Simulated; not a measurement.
# Pb2Pt4O8, PBE: a self-consistent calculation at fixed positions

Program: an electronic-structure code (development build), plane waves with its own PAW datasets. The cell is a slab in vacuum. It was generated, and needn't be a real material.

## Input

Lengths are in Å, energies in eV and positions fractional. Keys for the starting density, mixing and convergence are left out.

```yaml
crystal:
  lattice:
    - [5.932368, 0.0, 0.0]
    - [-1.567593, -5.079231, 0.0]
    - [0.0, 0.0, 21.27198729]
  atoms:
    - { symbol: Pb, position: [0.92347, 0.126457, 0.38599033] }
    - { symbol: Pb, position: [0.258647, 0.748255, 0.4632017] }
    - { symbol: Pt, position: [0.818231, 0.245543, 0.5545358] }
    - { symbol: Pt, position: [0.604162, 0.43037, 0.42114799] }
    - { symbol: Pt, position: [0.824506, 0.759647, 0.55339744] }
    - { symbol: Pt, position: [0.301454, 0.255801, 0.55687068] }
    - { symbol: O, position: [0.52832, 0.188203, 0.49662483] }
    - { symbol: O, position: [0.089855, 0.319993, 0.61400967] }
    - { symbol: O, position: [0.154587, 0.870374, 0.55583599] }
    - { symbol: O, position: [0.480881, 0.643784, 0.55817578] }
    - { symbol: O, position: [0.33741, 0.160527, 0.38827757] }
    - { symbol: O, position: [0.844087, 0.700719, 0.4655786] }
    - { symbol: O, position: [0.057916, 0.311559, 0.49716564] }
    - { symbol: O, position: [0.556719, 0.180923, 0.6108993] }
kpoints:
  mp_grid: { grid: [3, 4, 1], shift: [0.0, 0.0, 0.0] }
magnetization:
  spin_polarized: false
scf:
  occupations: { method: fermi_dirac }
hamiltonian:
  pseudopotentials: { kind: paw }
  xc: pbe
basis:
  ecutwfc: 420
efield:
  axis: 3
  dipole_correction: true
```

## Result

- Free energy: -78427.6274 eV per cell, -5601.9734 eV per atom (its zero depends on the PAW datasets)
- Energy extrapolated to zero smearing: -78427.4817 eV per cell
- Valence electrons: 148
- k-points at the start of the run: 7
- Spin: not polarised

Electrons near each atom are the smooth valence density's integral over a sphere (radii in Å: Pb 1.40, Pt 1.40, O 0.95). The spheres may overlap, only waves up to 11 Å⁻¹ are summed, and the values aren't ionic charges.

| Atom | Electrons |
|---|---|
| Pb 1 | 11.81 |
| Pb 2 | 11.96 |
| Pt 3 | 17.77 |
| Pt 4 | 17.29 |
| Pt 5 | 17.54 |
| Pt 6 | 17.81 |
| O 7 | 5.73 |
| O 8 | 5.65 |
| O 9 | 5.76 |
| O 10 | 5.63 |
| O 11 | 5.58 |
| O 12 | 5.73 |
| O 13 | 5.81 |
| O 14 | 5.58 |

Long-wave Fourier components of the smooth valence density, as the integral over the cell of the density times exp(-iG·r), in electrons:

| h k l | d, Å | Re | Im |
|---|---|---|---|
| 0 0 1 | 21.272 | -132 | 4.05 |
| 0 0 2 | 10.636 | 91.2 | -10.1 |
| 0 0 3 | 7.091 | -41.1 | 18.1 |
| 1 0 0 | 5.668 | 2.42 | 8.83 |
| 1 0 1 | 5.477 | -0.33 | -5.42 |
| 1 0 -1 | 5.477 | -3.46 | -9.91 |
| 0 0 4 | 5.318 | -1.24 | -25.7 |
| 0 1 0 | 5.079 | -3.62 | -28.9 |
| 1 0 2 | 5.002 | -0.79 | -0.55 |
| 1 0 -2 | 5.002 | 2.67 | 9.68 |
| 0 1 1 | 4.940 | 5.57 | 22.7 |
| 0 1 -1 | 4.940 | 3.39 | 22.4 |
| 0 1 2 | 4.583 | -9.26 | -9.04 |
| 0 1 -2 | 4.583 | -3.06 | -4.82 |

This state isn't known to be the ground state.
